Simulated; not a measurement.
# Tl2Sb2S4, r2SCAN: a self-consistent calculation at fixed positions

Program: an electronic-structure code (development build), plane waves with its own PAW datasets. The cell is disordered. It was generated, and needn't be a real material.

## Input

Lengths are in Å, energies in eV and positions fractional. Keys for the starting density, mixing and convergence are left out.

```yaml
crystal:
  lattice:
    - [6.154772, -0.465256, 0.180666]
    - [0.744248, 6.113794, -0.213879]
    - [-1.656849, -0.297976, 5.40122]
  atoms:
    - { symbol: Tl, position: [0.33313, 0.134963, 0.987449] }
    - { symbol: Tl, position: [0.78376, 0.384758, 0.928412] }
    - { symbol: Sb, position: [0.008516, 0.723989, 0.620704] }
    - { symbol: Sb, position: [0.980888, 0.209382, 0.461312] }
    - { symbol: S, position: [0.090897, 0.797916, 0.15387] }
    - { symbol: S, position: [0.489982, 0.086327, 0.526375] }
    - { symbol: S, position: [0.59936, 0.754792, 0.215571] }
    - { symbol: S, position: [0.357408, 0.492783, 0.402037] }
kpoints:
  mp_grid: { grid: [3, 3, 4], shift: [0.5, 0.0, 0.5] }
magnetization:
  spin_polarized: false
scf:
  occupations: { method: gaussian, width: 0.0625 }
  lower_state_search: "off"
hamiltonian:
  pseudopotentials: { kind: paw }
  xc: r2scan
basis:
  ecutwfc: 500
```

## Result

- Free energy: -39535.6768 eV per cell, -4941.9596 eV per atom (its zero depends on the PAW datasets)
- Energy extrapolated to zero smearing: -39535.6752 eV per cell
- Valence electrons: 80
- k-points at the start of the run: 18
- Spin: not polarised

Electrons near each atom are the smooth valence density's integral over a sphere (radii in Å: Tl 1.40, Sb 1.40, S 1.32). The spheres may overlap, only waves up to 11 Å⁻¹ are summed, and the values aren't ionic charges.

| Atom | Electrons |
|---|---|
| Tl 1 | 11.23 |
| Tl 2 | 11.21 |
| Sb 3 | 12.82 |
| Sb 4 | 12.85 |
| S 5 | 5.12 |
| S 6 | 5.07 |
| S 7 | 5.03 |
| S 8 | 5.00 |

Long-wave Fourier components of the smooth valence density, as its integral over the cell times exp(-iG·r), in electrons:

| h k l | d, Å | Re | Im |
|---|---|---|---|
| 0 1 0 | 6.117 | 1.14 | -8.28 |
| 1 0 0 | 5.962 | 14.4 | -1.82 |
| 0 0 1 | 5.428 | -5.87 | 0.53 |
| 1 0 -1 | 4.652 | -10.9 | -5.46 |
| 0 1 -1 | 4.309 | -1.39 | -2.04 |
| 1 1 0 | 4.299 | -2.30 | -4.81 |
| 1 -1 0 | 4.240 | -4.84 | -13.8 |
| 1 1 -1 | 3.912 | 0.56 | -7.52 |
| 0 1 1 | 3.849 | -0.90 | -7.01 |
| 1 0 1 | 3.582 | -16.7 | 6.89 |
| 1 -1 -1 | 3.524 | -15.5 | -8.55 |
| 1 -1 1 | 3.184 | 10.3 | -20.8 |
| 0 2 0 | 3.058 | -17.2 | -7.68 |
| 1 1 1 | 3.005 | -9.18 | -9.29 |

This state isn't known to be the ground state.
